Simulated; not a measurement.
# CaTiP2O6, PBE +U: a self-consistent calculation at fixed positions

Program: an electronic-structure code (development build), plane waves with its own PAW datasets. The cell is a known structure type with other elements put in, at an estimated volume. It was generated, and needn't be a real material.

## Input

Lengths are in Å, energies in eV and positions fractional. Keys for the starting density, mixing and convergence are left out.

```yaml
crystal:
  lattice:
    - [5.11418649, 0.0, 0.0]
    - [-2.55709324, 4.42901781, 0.0]
    - [-2.55709324, 1.47633525, 5.67498134]
  atoms:
    - { symbol: Ca, position: [0.0, 0.0, 0.0] }
    - { symbol: Ti, position: [0.5, 0.5, 0.5] }
    - { symbol: P, position: [0.24293, 0.75707, 0.72879] }
    - { symbol: P, position: [0.75707, 0.24293, 0.27121] }
    - { symbol: O, position: [0.49182, 0.72058, 0.73176] }
    - { symbol: O, position: [0.27942, 0.03948, 0.73176] }
    - { symbol: O, position: [0.96052, 0.50818, 0.73176] }
    - { symbol: O, position: [0.50818, 0.27942, 0.26824] }
    - { symbol: O, position: [0.72058, 0.96052, 0.26824] }
    - { symbol: O, position: [0.03948, 0.49182, 0.26824] }
kpoints:
  mp_grid: { grid: [4, 4, 3], shift: [0.0, 0.0, 0.5] }
magnetization:
  spin_polarized: true
scf:
  occupations: { method: fermi_dirac }
hamiltonian:
  pseudopotentials: { kind: paw }
  xc: pbe
  hubbard:
    projectors: all-electron-ortho-atomic
    sites: [{ species: Ti, l: d, u_eff: 3.37 }]
    double_counting: amf
basis:
  ecutwfc: 420
```

## Result

- Free energy: -9231.7561 eV per cell, -923.1756 eV per atom (its zero depends on the PAW datasets)
- Energy extrapolated to zero smearing: -9231.6953 eV per cell
- Valence electrons: 68
- k-points at the start of the run: 26
- Spin: collinear, with every site's spin moment under 0.01 μB

Electrons near each atom are the smooth valence density's integral over a sphere (radii in Å: Ca 1.40, Ti 1.40, P 1.39, O 0.95). The spheres may overlap, only waves up to 11 Å⁻¹ are summed, and the values aren't ionic charges.

| Atom | Electrons |
|---|---|
| Ca 1 | 8.36 |
| Ti 2 | 10.89 |
| P 3 | 11.38 |
| P 4 | 11.38 |
| O 5 | 6.08 |
| O 6 | 6.08 |
| O 7 | 6.08 |
| O 8 | 6.08 |
| O 9 | 6.08 |
| O 10 | 6.08 |

Eigenvalues of the Hubbard occupation matrices (spin up; spin down):

- Ti 2 3d: 0.03 0.07 0.12 0.12 0.99; 0.03 0.06 0.12 0.12 0.99

Long-wave Fourier components of the smooth valence density, as its integral over the cell times exp(-iG·r), in electrons:

| h k l | d, Å | Re | Im |
|---|---|---|---|
| 0 0 1 | 5.675 | -6.85 | 0.00 |
| 0 1 0 | 4.286 | -3.99 | 0.00 |
| 1 -1 -1 | 4.286 | -3.98 | 0.00 |
| 1 0 0 | 4.286 | -3.98 | 0.00 |
| 0 1 1 | 3.929 | 2.59 | 0.00 |
| 1 0 -1 | 3.929 | 2.59 | 0.00 |
| 1 -1 0 | 3.929 | 2.59 | 0.00 |
| 0 1 -1 | 3.069 | 23.8 | 0.00 |
| 1 0 1 | 3.069 | 23.8 | 0.00 |
| 1 -1 -2 | 3.069 | 23.8 | 0.00 |
| 0 0 2 | 2.837 | -15.5 | 0.00 |
| 0 1 2 | 2.699 | 2.02 | 0.00 |
| 1 0 -2 | 2.699 | 2.02 | 0.00 |
| 1 -1 1 | 2.699 | 2.03 | 0.00 |

A later search on this cell and these settings reached a state 3.2 meV per atom lower, so the state above isn't the ground state.
